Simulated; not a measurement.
# SnCaO4Li2, PBE: a self-consistent calculation at fixed positions

Program: an electronic-structure code (development build), plane waves with its own PAW datasets. The cell is a known structure type with other elements put in, then strained and with its atoms displaced. It was generated, and needn't be a real material.

## Input

Lengths are in Å, energies in eV and positions fractional. Keys for the starting density, mixing and convergence are left out.

```yaml
crystal:
  lattice:
    - [-2.698376, 2.502444, 3.405501]
    - [2.710545, -2.573406, 3.470189]
    - [2.815932, 2.690962, -3.46072]
  atoms:
    - { symbol: Sn, position: [0.011773, 0.99345, 0.005753] }
    - { symbol: Ca, position: [0.505586, 0.483679, 0.992271] }
    - { symbol: O, position: [0.327326, 0.351005, 0.38371] }
    - { symbol: O, position: [0.675087, 0.053966, 0.031059] }
    - { symbol: O, position: [0.922858, 0.939882, 0.62614] }
    - { symbol: O, position: [0.054153, 0.664162, 0.964854] }
    - { symbol: Li, position: [0.752903, 0.260973, 0.513309] }
    - { symbol: Li, position: [0.22854, 0.740778, 0.468219] }
kpoints:
  mp_grid: { grid: [5, 4, 5], shift: [0.0, 0.0, 0.5] }
magnetization:
  spin_polarized: false
scf:
  occupations: { method: fermi_dirac }
  lower_state_search: "off"
hamiltonian:
  pseudopotentials: { kind: paw }
  xc: pbe
basis:
  ecutwfc: 420
```

## Result

- Free energy: -10521.4094 eV per cell, -1315.1762 eV per atom (its zero depends on the PAW datasets)
- Energy extrapolated to zero smearing: -10521.4094 eV per cell
- Valence electrons: 54
- k-points at the start of the run: 51
- Spin: not polarised

Electrons near each atom are the smooth valence density's integral over a sphere (radii in Å: Sn 1.40, Ca 1.40, O 0.95, Li 1.40). The spheres may overlap, only waves up to 11 Å⁻¹ are summed, and the values aren't ionic charges.

| Atom | Electrons |
|---|---|
| Sn 1 | 15.16 |
| Ca 2 | 8.37 |
| O 3 | 5.81 |
| O 4 | 5.80 |
| O 5 | 5.90 |
| O 6 | 5.98 |
| Li 7 | 3.30 |
| Li 8 | 3.00 |

Long-wave Fourier components of the smooth valence density, as its integral over the cell times exp(-iG·r), in electrons:

| h k l | d, Å | Re | Im |
|---|---|---|---|
| 0 1 0 | 4.314 | 6.98 | 0.15 |
| 1 0 -1 | 4.296 | 8.11 | -1.77 |
| 0 1 -1 | 4.184 | 9.51 | 0.91 |
| 1 0 0 | 4.100 | 8.14 | 0.30 |
| 0 0 1 | 3.867 | 14.8 | 0.10 |
| 1 -1 0 | 3.701 | 14.1 | -0.59 |
| 1 1 -1 | 3.437 | 8.64 | 0.11 |
| 1 -1 -1 | 2.761 | 2.24 | -2.22 |
| 1 -1 1 | 2.594 | 4.63 | -1.59 |
| 1 1 -2 | 2.586 | 14.7 | 12.4 |
| 1 1 0 | 2.553 | 14.9 | 15.1 |
| 0 2 -1 | 2.541 | 14.3 | -11.4 |
| 2 0 -1 | 2.497 | 16.0 | -15.8 |
| 1 0 -2 | 2.340 | -4.02 | 5.12 |

This state isn't known to be the ground state.
